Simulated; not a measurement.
# Co2MoB4, PBE: a self-consistent calculation at fixed positions

Program: an electronic-structure code (development build), plane waves with its own PAW datasets. The cell is strained, with displaced atoms. It was generated, and needn't be a real material.

## Input

Lengths are in Å, energies in eV and positions fractional. Keys for the starting density, mixing and convergence are left out.

```yaml
crystal:
  lattice:
    - [-0.002929, 0.032793, 3.045477]
    - [3.04432, 0.061135, -0.002988]
    - [1.648417, 6.298875, -1.45594]
  atoms:
    - { symbol: Co, position: [0.173635, 0.818329, 0.361021] }
    - { symbol: Co, position: [0.846509, 0.192131, 0.635713] }
    - { symbol: Mo, position: [0.509636, 4.9e-05, 0.001923] }
    - { symbol: B, position: [0.376801, 0.61702, 0.751396] }
    - { symbol: B, position: [0.632962, 0.367102, 0.250967] }
    - { symbol: B, position: [0.943729, 0.5652, 0.889402] }
    - { symbol: B, position: [0.061583, 0.430819, 0.117145] }
kpoints:
  mp_grid: { grid: [6, 6, 3], shift: [0.5, 0.0, 0.0] }
magnetization:
  spin_polarized: false
scf:
  occupations: { method: gaussian, width: 0.0447 }
  lower_state_search: "off"
hamiltonian:
  pseudopotentials: { kind: paw }
  xc: pbe
basis:
  ecutwfc: 420
```

## Result

- Free energy: -15831.7936 eV per cell, -2261.6848 eV per atom (its zero depends on the PAW datasets)
- Energy extrapolated to zero smearing: -15831.7921 eV per cell
- Valence electrons: 60
- k-points at the start of the run: 54
- Spin: not polarised

Electrons near each atom are the smooth valence density's integral over a sphere (radii in Å: Co 1.39, Mo 1.40, B 1.15). The spheres may overlap, only waves up to 11 Å⁻¹ are summed, and the values aren't ionic charges.

| Atom | Electrons |
|---|---|
| Co 1 | 17.05 |
| Co 2 | 16.98 |
| Mo 3 | 13.65 |
| B 4 | 3.34 |
| B 5 | 3.39 |
| B 6 | 4.06 |
| B 7 | 4.10 |

Long-wave Fourier components of the smooth valence density, as its integral over the cell times exp(-iG·r), in electrons:

| h k l | d, Å | Re | Im |
|---|---|---|---|
| 0 0 1 | 6.280 | -4.66 | -0.44 |
| 0 0 2 | 3.140 | 1.55 | -0.26 |
| 0 1 1 | 2.984 | 14.3 | -0.42 |
| 1 0 0 | 2.974 | 6.09 | -0.34 |
| 1 0 -1 | 2.945 | 0.95 | -0.14 |
| 0 1 0 | 2.930 | 12.7 | -0.46 |
| 0 1 2 | 2.509 | -15.6 | 0.21 |
| 1 0 1 | 2.488 | -26.0 | 1.55 |
| 1 0 -2 | 2.438 | -24.2 | 1.97 |
| 0 1 -1 | 2.416 | -14.8 | 1.03 |
| 1 -1 -1 | 2.155 | 15.1 | -0.68 |
| 1 1 0 | 2.149 | 14.8 | -1.59 |
| 0 0 3 | 2.093 | 20.9 | 0.41 |
| 1 1 1 | 2.061 | -16.0 | 1.25 |

This state isn't known to be the ground state.
